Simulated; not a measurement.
# O4Mn2, r2SCAN: a self-consistent calculation at fixed positions

Program: an electronic-structure code (development build), plane waves with its own PAW datasets. The cell is a known structure type with other elements put in, at an estimated volume. It was generated, and needn't be a real material.

## Input

Lengths are in Å, energies in eV and positions fractional. Keys for the starting density, mixing and convergence are left out.

```yaml
crystal:
  lattice:
    - [0.0, 2.240497, 2.240497]
    - [2.240497, 0.0, 2.240497]
    - [4.480994, 4.480994, 0.0]
  atoms:
    - { symbol: O, position: [0.25, 0.25, 0.125], spin: 0.0 }
    - { symbol: O, position: [0.25, 0.25, 0.625], spin: 0.0 }
    - { symbol: O, position: [0.75, 0.75, 0.375], spin: 0.0 }
    - { symbol: O, position: [0.75, 0.75, 0.875], spin: 0.0 }
    - { symbol: Mn, position: [0.0, 0.0, 0.0], spin: 4.5 }
    - { symbol: Mn, position: [0.0, 0.0, 0.5], spin: 4.5 }
kpoints:
  mp_grid: { grid: [7, 7, 4], shift: [0.5, 0.5, 0.5] }
magnetization:
  spin_polarized: true
scf:
  occupations: { method: fermi_dirac }
hamiltonian:
  pseudopotentials: { kind: paw }
  xc: r2scan
basis:
  ecutwfc: 500
```

## Result

- Free energy: -10079.5191 eV per cell, -1679.9198 eV per atom (its zero depends on the PAW datasets)
- Energy extrapolated to zero smearing: -10079.4929 eV per cell
- Valence electrons: 54
- k-points at the start of the run: 56
- Spin: collinear
- Total spin moment of the cell: about 6.0 μB

Electrons near each atom are the smooth valence density's integral over a sphere (radii in Å: O 0.95, Mn 1.40). The spheres may overlap, only waves up to 11 Å⁻¹ are summed, and the values aren't ionic charges. The spin moments are the program's own, from other spheres that don't overlap.

| Atom | Electrons | Spin moment, μB |
|---|---|---|
| O 1 | 5.86 | -0.10 |
| O 2 | 5.86 | -0.10 |
| O 3 | 5.86 | -0.10 |
| O 4 | 5.86 | -0.10 |
| Mn 5 | 16.06 | 2.82 |
| Mn 6 | 16.06 | 2.82 |

Long-wave Fourier components of the smooth valence density, as its integral over the cell times exp(-iG·r), in electrons:

| h k l | d, Å | Re | Im |
|---|---|---|---|
| 0 0 2 | 2.587 | 18.6 | 0.00 |
| 0 1 0 | 2.587 | 18.6 | 0.00 |
| 1 0 0 | 2.587 | 18.6 | 0.00 |
| 1 1 2 | 2.587 | 18.6 | 0.00 |
| 0 1 2 | 2.240 | 2.50 | 0.00 |
| 1 0 2 | 2.240 | 2.50 | 0.00 |
| 1 1 0 | 2.240 | 2.50 | 0.00 |
| 0 1 -2 | 1.584 | 19.6 | 0.00 |
| 1 0 -2 | 1.584 | 19.6 | 0.00 |
| 1 1 4 | 1.584 | 19.6 | 0.00 |
| 1 -1 0 | 1.584 | 19.6 | 0.00 |
| 1 2 2 | 1.584 | 19.6 | 0.00 |
| 2 1 2 | 1.584 | 19.6 | 0.00 |
| 0 1 4 | 1.351 | 8.61 | 0.00 |

This state isn't known to be the ground state.
